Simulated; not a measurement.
# Mn2P2Li2, r2SCAN: a self-consistent calculation at fixed positions

Program: an electronic-structure code (development build), plane waves with its own PAW datasets. The cell is a known structure type with other elements put in, at an estimated volume. It was generated, and needn't be a real material.

## Input

Lengths are in Å, energies in eV and positions fractional. Keys for the starting density, mixing and convergence are left out.

```yaml
crystal:
  lattice:
    - [4.10038, 0.0, 0.0]
    - [0.0, 4.10038, 0.0]
    - [0.0, 0.0, 5.94329]
  atoms:
    - { symbol: Mn, position: [0.0, 0.0, 0.0] }
    - { symbol: Mn, position: [0.5, 0.5, 0.0] }
    - { symbol: P, position: [0.0, 0.5, 0.758] }
    - { symbol: P, position: [0.5, 0.0, 0.242] }
    - { symbol: Li, position: [0.0, 0.0, 0.5] }
    - { symbol: Li, position: [0.5, 0.5, 0.5] }
kpoints:
  mp_grid: { grid: [5, 5, 3], shift: [0.0, 0.0, 0.5] }
magnetization:
  spin_polarized: false
scf:
  occupations: { method: fermi_dirac }
  lower_state_search: "off"
hamiltonian:
  pseudopotentials: { kind: paw }
  xc: r2scan
basis:
  ecutwfc: 500
```

## Result

- Free energy: -9736.8664 eV per cell, -1622.8111 eV per atom (its zero depends on the PAW datasets)
- Energy extrapolated to zero smearing: -9736.7578 eV per cell
- Valence electrons: 46
- k-points at the start of the run: 12
- Spin: not polarised

Electrons near each atom are the smooth valence density's integral over a sphere (radii in Å: Mn 1.40, P 1.39, Li 1.40). The spheres may overlap, only waves up to 11 Å⁻¹ are summed, and the values aren't ionic charges.

| Atom | Electrons |
|---|---|
| Mn 1 | 14.32 |
| Mn 2 | 14.32 |
| P 3 | 4.60 |
| P 4 | 4.60 |
| Li 5 | 2.78 |
| Li 6 | 2.78 |

Long-wave Fourier components of the smooth valence density, as its integral over the cell times exp(-iG·r), in electrons:

| h k l | d, Å | Re | Im |
|---|---|---|---|
| 0 0 1 | 5.943 | 22.3 | 0.00 |
| 0 1 1 | 3.375 | 0.00 | -4.47 |
| 0 1 -1 | 3.375 | 0.00 | 4.47 |
| 1 0 1 | 3.375 | 0.00 | 4.47 |
| 1 0 -1 | 3.375 | 0.00 | -4.47 |
| 0 0 2 | 2.972 | 20.7 | 0.00 |
| 1 1 0 | 2.899 | 20.6 | 0.00 |
| 1 -1 0 | 2.899 | 20.6 | 0.00 |
| 1 1 1 | 2.606 | 15.4 | 0.00 |
| 1 1 -1 | 2.606 | 15.4 | 0.00 |
| 1 -1 1 | 2.606 | 15.4 | 0.00 |
| 1 -1 -1 | 2.606 | 15.4 | 0.00 |
| 0 1 2 | 2.406 | 0.00 | -0.17 |
| 0 1 -2 | 2.406 | 0.00 | 0.17 |

This state isn't known to be the ground state.
